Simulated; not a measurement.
# Ir3B2Ce, r2SCAN +U: a self-consistent calculation at fixed positions

Program: an electronic-structure code (development build), plane waves with its own PAW datasets. The cell matches entry 1510964 of the Crystallography Open Database, at 1.049 times its volume per atom.

## Input

Lengths are in Å, energies in eV and positions fractional. Keys for the starting density, mixing and convergence are left out.

```yaml
crystal:
  lattice:
    - [2.804143, 4.856919, 0.0]
    - [-2.804143, 4.856919, 0.0]
    - [0.0, 0.0, 3.115038]
  atoms:
    - { symbol: Ir, position: [0.5, 0.5, 0.5] }
    - { symbol: Ir, position: [0.5, 0.0, 0.5] }
    - { symbol: Ir, position: [0.0, 0.5, 0.5] }
    - { symbol: B, position: [0.3333, 0.3334, 0.0] }
    - { symbol: B, position: [0.6666, 0.6667, 0.0] }
    - { symbol: Ce, position: [0.0, 0.0, 0.0] }
kpoints:
  mp_grid: { grid: [4, 4, 6], shift: [0.0, 0.0, 0.0] }
magnetization:
  spin_polarized: false
scf:
  occupations: { method: fermi_dirac, width: 0.016 }
hamiltonian:
  pseudopotentials: { kind: paw }
  xc: r2scan
  hubbard:
    projectors: all-electron-ortho-atomic
    sites: [{ species: Ce, l: f, u_eff: 3.29 }]
basis:
  ecutwfc: 500
```

## Result

- Free energy: -42751.7565 eV per cell, -7125.2928 eV per atom (its zero depends on the PAW datasets)
- Energy extrapolated to zero smearing: -42751.7534 eV per cell
- Valence electrons: 69
- k-points at the start of the run: 28
- Spin: not polarised

Electrons near each atom are the smooth valence density's integral over a sphere (radii in Å: Ir 1.40, B 1.15, Ce 1.40). The spheres may overlap, only waves up to 11 Å⁻¹ are summed, and the values aren't ionic charges.

| Atom | Electrons |
|---|---|
| Ir 1 | 16.24 |
| Ir 2 | 16.24 |
| Ir 3 | 16.24 |
| B 4 | 3.05 |
| B 5 | 3.05 |
| Ce 6 | 9.33 |

Eigenvalues of the Hubbard occupation matrices (for one spin):

- Ce 6 4f: 0.01 0.02 0.02 0.05 0.05 0.06 0.26

Long-wave Fourier components of the smooth valence density, as its integral over the cell times exp(-iG·r), in electrons:

| h k l | d, Å | Re | Im |
|---|---|---|---|
| 1 1 0 | 4.857 | -7.88 | 0.00 |
| 0 1 0 | 4.857 | -7.89 | 0.00 |
| 1 0 0 | 4.857 | -7.89 | 0.00 |
| 0 0 1 | 3.115 | -23.4 | 0.00 |
| 1 2 0 | 2.804 | -3.15 | 0.00 |
| 2 1 0 | 2.804 | -3.15 | 0.00 |
| 1 -1 0 | 2.804 | -3.15 | 0.00 |
| 1 1 1 | 2.622 | 10.8 | 0.00 |
| 1 1 -1 | 2.622 | 10.8 | 0.00 |
| 0 1 1 | 2.622 | 10.8 | 0.00 |
| 0 1 -1 | 2.622 | 10.8 | 0.00 |
| 1 0 1 | 2.622 | 10.8 | 0.00 |
| 1 0 -1 | 2.622 | 10.8 | 0.00 |
| 2 2 0 | 2.429 | 25.2 | 0.00 |

This state isn't known to be the ground state.
